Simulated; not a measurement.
# TbP, r2SCAN: a self-consistent calculation at fixed positions

Program: an electronic-structure code (development build), plane waves with its own PAW datasets. The cell is strained, with displaced atoms. It was generated, and needn't be a real material.

## Input

Lengths are in Å, energies in eV and positions fractional. Keys for the starting density, mixing and convergence are left out.

```yaml
crystal:
  lattice:
    - [0.12781, 2.649432, 2.75844]
    - [2.801883, 0.088789, 2.79746]
    - [2.912163, 2.798733, -0.021491]
  atoms:
    - { symbol: Tb, position: [0.01061, 0.046558, 0.969859] }
    - { symbol: P, position: [0.470128, 0.488663, 0.57829] }
kpoints:
  mp_grid: { grid: [6, 6, 6], shift: [0.5, 0.0, 0.5] }
magnetization:
  spin_polarized: false
scf:
  occupations: { method: cold, width: 0.2023 }
hamiltonian:
  pseudopotentials: { kind: paw }
  xc: r2scan
basis:
  ecutwfc: 500
```

## Result

- Free energy: -10713.2008 eV per cell, -5356.6004 eV per atom (its zero depends on the PAW datasets)
- Energy extrapolated to zero smearing: -10713.2008 eV per cell
- Valence electrons: 24
- k-points at the start of the run: 108
- Spin: not polarised

Electrons near each atom are the smooth valence density's integral over a sphere (radii in Å: Tb 1.40, P 1.39). The spheres may overlap, only waves up to 11 Å⁻¹ are summed, and the values aren't ionic charges.

| Atom | Electrons |
|---|---|
| Tb 1 | 16.98 |
| P 2 | 4.86 |

Long-wave Fourier components of the smooth valence density, as its integral over the cell times exp(-iG·r), in electrons:

| h k l | d, Å | Re | Im |
|---|---|---|---|
| 0 0 1 | 3.287 | 10.1 | 3.43 |
| 1 1 1 | 3.252 | 9.94 | -1.54 |
| 0 1 0 | 3.112 | 9.37 | -3.61 |
| 1 0 0 | 3.053 | 9.80 | -1.17 |
| 1 1 0 | 2.788 | 11.7 | -3.37 |
| 0 1 1 | 2.785 | 12.3 | -1.80 |
| 1 0 1 | 2.672 | 11.7 | 0.81 |
| 1 1 2 | 2.018 | 7.92 | -0.07 |
| 1 2 1 | 1.978 | 6.97 | -3.38 |
| 1 0 -1 | 1.963 | 7.38 | -1.72 |
| 0 1 -1 | 1.951 | 6.69 | -3.27 |
| 2 1 1 | 1.908 | 7.05 | -1.68 |
| 1 -1 0 | 1.849 | 6.70 | 1.52 |
| 0 1 2 | 1.716 | 6.12 | 0.48 |

This state isn't known to be the ground state.
